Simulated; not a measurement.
# O6Cr2, LDA with spin-orbit coupling: a self-consistent calculation at fixed positions

Program: an electronic-structure code (development build), plane waves with its own PAW datasets. The cell matches entry 1535017 of the Crystallography Open Database, at 1.000 times its volume per atom.

## Input

Lengths are in Å, energies in eV and positions fractional. Keys for the starting density, mixing and convergence are left out.

```yaml
crystal:
  lattice:
    - [2.3945, 4.2785, 0.0]
    - [2.3945, -4.2785, 0.0]
    - [0.0, 0.0, -5.743]
  atoms:
    - { symbol: O, position: [0.142, 0.458, 0.75] }
    - { symbol: O, position: [0.458, 0.142, 0.25] }
    - { symbol: Cr, position: [0.9, 0.1, 0.75] }
    - { symbol: Cr, position: [0.1, 0.9, 0.25] }
    - { symbol: O, position: [0.883, 0.883, 0.0] }
    - { symbol: O, position: [0.883, 0.883, 0.5] }
    - { symbol: O, position: [0.658, 0.208, 0.75] }
    - { symbol: O, position: [0.208, 0.658, 0.25] }
kpoints:
  mp_grid: { grid: [4, 4, 3], shift: [0.0, 0.0, 0.5] }
magnetization:
  noncollinear: true
  spin_orbit: true
scf:
  occupations: { method: fermi_dirac }
hamiltonian:
  pseudopotentials: { kind: paw_fr }
  xc: lda
basis:
  ecutwfc: 420
```

## Result

- Free energy: -9971.8604 eV per cell, -1246.4826 eV per atom (its zero depends on the PAW datasets)
- Energy extrapolated to zero smearing: -9971.8600 eV per cell
- Valence electrons: 64
- k-points at the start of the run: 14
- Spin: spinor wavefunctions, with every site's spin moment under 0.01 μB

Electrons near each atom are the smooth valence density's integral over a sphere (radii in Å: O 0.95, Cr 1.40). The spheres may overlap, only waves up to 11 Å⁻¹ are summed, and the values aren't ionic charges.

| Atom | Electrons |
|---|---|
| O 1 | 5.73 |
| O 2 | 5.73 |
| Cr 3 | 17.08 |
| Cr 4 | 17.08 |
| O 5 | 5.70 |
| O 6 | 5.70 |
| O 7 | 5.71 |
| O 8 | 5.71 |

Long-wave Fourier components of the smooth valence density, as its integral over the cell times exp(-iG·r), in electrons:

| h k l | d, Å | Re | Im |
|---|---|---|---|
| 1 -1 0 | 4.279 | 3.16 | 0.00 |
| 0 1 0 | 4.179 | 21.9 | 0.94 |
| 1 0 0 | 4.179 | 21.9 | 0.94 |
| 1 -1 1 | 3.431 | -24.5 | 0.00 |
| 1 -1 -1 | 3.431 | 24.5 | 0.00 |
| 0 1 1 | 3.379 | 17.6 | -3.70 |
| 0 1 -1 | 3.379 | -17.6 | 3.70 |
| 1 0 1 | 3.379 | -17.6 | 3.70 |
| 1 0 -1 | 3.379 | 17.6 | -3.70 |
| 0 0 2 | 2.872 | -26.2 | 0.00 |
| 1 -2 0 | 2.451 | 5.85 | -13.3 |
| 2 -1 0 | 2.451 | 5.85 | 13.3 |
| 1 1 0 | 2.394 | 15.3 | 17.0 |
| 1 -1 2 | 2.384 | 12.6 | 0.00 |

This state isn't known to be the ground state.
